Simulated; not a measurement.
# Ag3IS, r2SCAN with spin-orbit coupling: a self-consistent calculation at fixed positions

Program: an electronic-structure code (development build), plane waves with its own PAW datasets. The cell matches entry 2107121 of the Crystallography Open Database, at 1.022 times its volume per atom.

## Input

Lengths are in Å, energies in eV and positions fractional. Keys for the starting density, mixing and convergence are left out.

```yaml
crystal:
  lattice:
    - [4.916929, 0.0, 0.0]
    - [0.0, 4.916929, 0.0]
    - [0.0, 0.0, 4.916929]
  atoms:
    - { symbol: Ag, position: [0.515, 0.399, 0.016] }
    - { symbol: Ag, position: [0.016, 0.515, 0.399] }
    - { symbol: Ag, position: [0.399, 0.016, 0.515] }
    - { symbol: I, position: [0.0, 0.0, 0.0] }
    - { symbol: S, position: [0.536, 0.536, 0.536] }
kpoints:
  mp_grid: { grid: [4, 4, 4], shift: [0.5, 0.5, 0.5] }
magnetization:
  noncollinear: true
  spin_orbit: true
scf:
  occupations: { method: fermi_dirac }
hamiltonian:
  pseudopotentials: { kind: paw_fr }
  xc: r2scan
basis:
  ecutwfc: 500
```

## Result

- Free energy: -31211.0897 eV per cell, -6242.2179 eV per atom (its zero depends on the PAW datasets)
- Energy extrapolated to zero smearing: -31211.0897 eV per cell
- Valence electrons: 80
- k-points at the start of the run: 12
- Spin: spinor wavefunctions, with every site's spin moment under 0.01 μB

Electrons near each atom are the smooth valence density's integral over a sphere (radii in Å: Ag 1.40, I 1.40, S 1.32). The spheres may overlap, only waves up to 11 Å⁻¹ are summed, and the values aren't ionic charges.

| Atom | Electrons |
|---|---|
| Ag 1 | 17.98 |
| Ag 2 | 17.98 |
| Ag 3 | 17.98 |
| I 4 | 15.08 |
| S 5 | 5.44 |

Long-wave Fourier components of the smooth valence density, as its integral over the cell times exp(-iG·r), in electrons:

| h k l | d, Å | Re | Im |
|---|---|---|---|
| 0 0 1 | 4.917 | -3.58 | -8.62 |
| 0 1 0 | 4.917 | -3.58 | -8.62 |
| 1 0 0 | 4.917 | -3.58 | -8.62 |
| 0 1 1 | 3.477 | 0.61 | 1.32 |
| 0 1 -1 | 3.477 | 0.78 | -18.5 |
| 1 0 1 | 3.477 | 0.61 | 1.32 |
| 1 0 -1 | 3.477 | 0.78 | 18.5 |
| 1 1 0 | 3.477 | 0.61 | 1.32 |
| 1 -1 0 | 3.477 | 0.78 | -18.5 |
| 1 1 1 | 2.839 | 40.8 | 17.0 |
| 1 1 -1 | 2.839 | 35.1 | 5.97 |
| 1 -1 1 | 2.839 | 35.1 | 5.97 |
| 1 -1 -1 | 2.839 | 35.1 | -5.97 |
| 0 0 2 | 2.458 | 34.0 | 5.36 |

This state isn't known to be the ground state.
